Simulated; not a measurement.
# Os4S8, r2SCAN: a self-consistent calculation at fixed positions

Program: an electronic-structure code (development build), plane waves with its own PAW datasets. The cell matches entry 9008419 of the Crystallography Open Database, at 0.983 times its volume per atom.

## Input

Lengths are in Å, energies in eV and positions fractional. Keys for the starting density, mixing and convergence are left out.

```yaml
crystal:
  lattice:
    - [5.587511, 0.0, 0.0]
    - [0.0, 5.587511, 0.0]
    - [0.0, 0.0, 5.587511]
  atoms:
    - { symbol: Os, position: [0.0, 0.0, 0.0] }
    - { symbol: Os, position: [0.5, 0.0, 0.5] }
    - { symbol: Os, position: [0.5, 0.5, 0.0] }
    - { symbol: Os, position: [0.0, 0.5, 0.5] }
    - { symbol: S, position: [0.38616, 0.38616, 0.38616] }
    - { symbol: S, position: [0.11384, 0.61384, 0.88616] }
    - { symbol: S, position: [0.88616, 0.11384, 0.61384] }
    - { symbol: S, position: [0.61384, 0.88616, 0.11384] }
    - { symbol: S, position: [0.61384, 0.61384, 0.61384] }
    - { symbol: S, position: [0.88616, 0.38616, 0.11384] }
    - { symbol: S, position: [0.11384, 0.88616, 0.38616] }
    - { symbol: S, position: [0.38616, 0.11384, 0.88616] }
kpoints:
  mp_grid: { grid: [3, 3, 3], shift: [0.5, 0.5, 0.5] }
magnetization:
  spin_polarized: false
scf:
  occupations: { method: fermi_dirac }
  lower_state_search: "off"
hamiltonian:
  pseudopotentials: { kind: paw }
  xc: r2scan
basis:
  ecutwfc: 500
```

## Result

- Free energy: -52842.9253 eV per cell, -4403.5771 eV per atom (its zero depends on the PAW datasets)
- Energy extrapolated to zero smearing: -52842.9247 eV per cell
- Valence electrons: 112
- k-points at the start of the run: 4
- Spin: not polarised

Electrons near each atom are the smooth valence density's integral over a sphere (radii in Å: Os 1.40, S 1.32). The spheres may overlap, only waves up to 11 Å⁻¹ are summed, and the values aren't ionic charges.

| Atom | Electrons |
|---|---|
| Os 1 | 15.38 |
| Os 2 | 15.38 |
| Os 3 | 15.38 |
| Os 4 | 15.38 |
| S 5 | 5.78 |
| S 6 | 5.78 |
| S 7 | 5.78 |
| S 8 | 5.78 |
| S 9 | 5.78 |
| S 10 | 5.78 |
| S 11 | 5.78 |
| S 12 | 5.78 |

Long-wave Fourier components of the smooth valence density, as its integral over the cell times exp(-iG·r), in electrons:

| h k l | d, Å | Re | Im |
|---|---|---|---|
| 1 1 1 | 3.226 | 29.4 | 0.00 |
| 1 1 -1 | 3.226 | 29.4 | 0.00 |
| 1 -1 1 | 3.226 | 29.4 | 0.00 |
| 1 -1 -1 | 3.226 | 29.4 | 0.00 |
| 0 0 2 | 2.794 | 36.4 | 0.00 |
| 0 2 0 | 2.794 | 36.4 | 0.00 |
| 2 0 0 | 2.794 | 36.4 | 0.00 |
| 0 2 1 | 2.499 | 8.97 | 0.00 |
| 0 2 -1 | 2.499 | -8.97 | 0.00 |
| 1 0 2 | 2.499 | 8.97 | 0.00 |
| 1 0 -2 | 2.499 | -8.97 | 0.00 |
| 2 1 0 | 2.499 | 8.97 | 0.00 |
| 2 -1 0 | 2.499 | -8.97 | 0.00 |
| 1 2 1 | 2.281 | -5.38 | 0.00 |

This state isn't known to be the ground state.
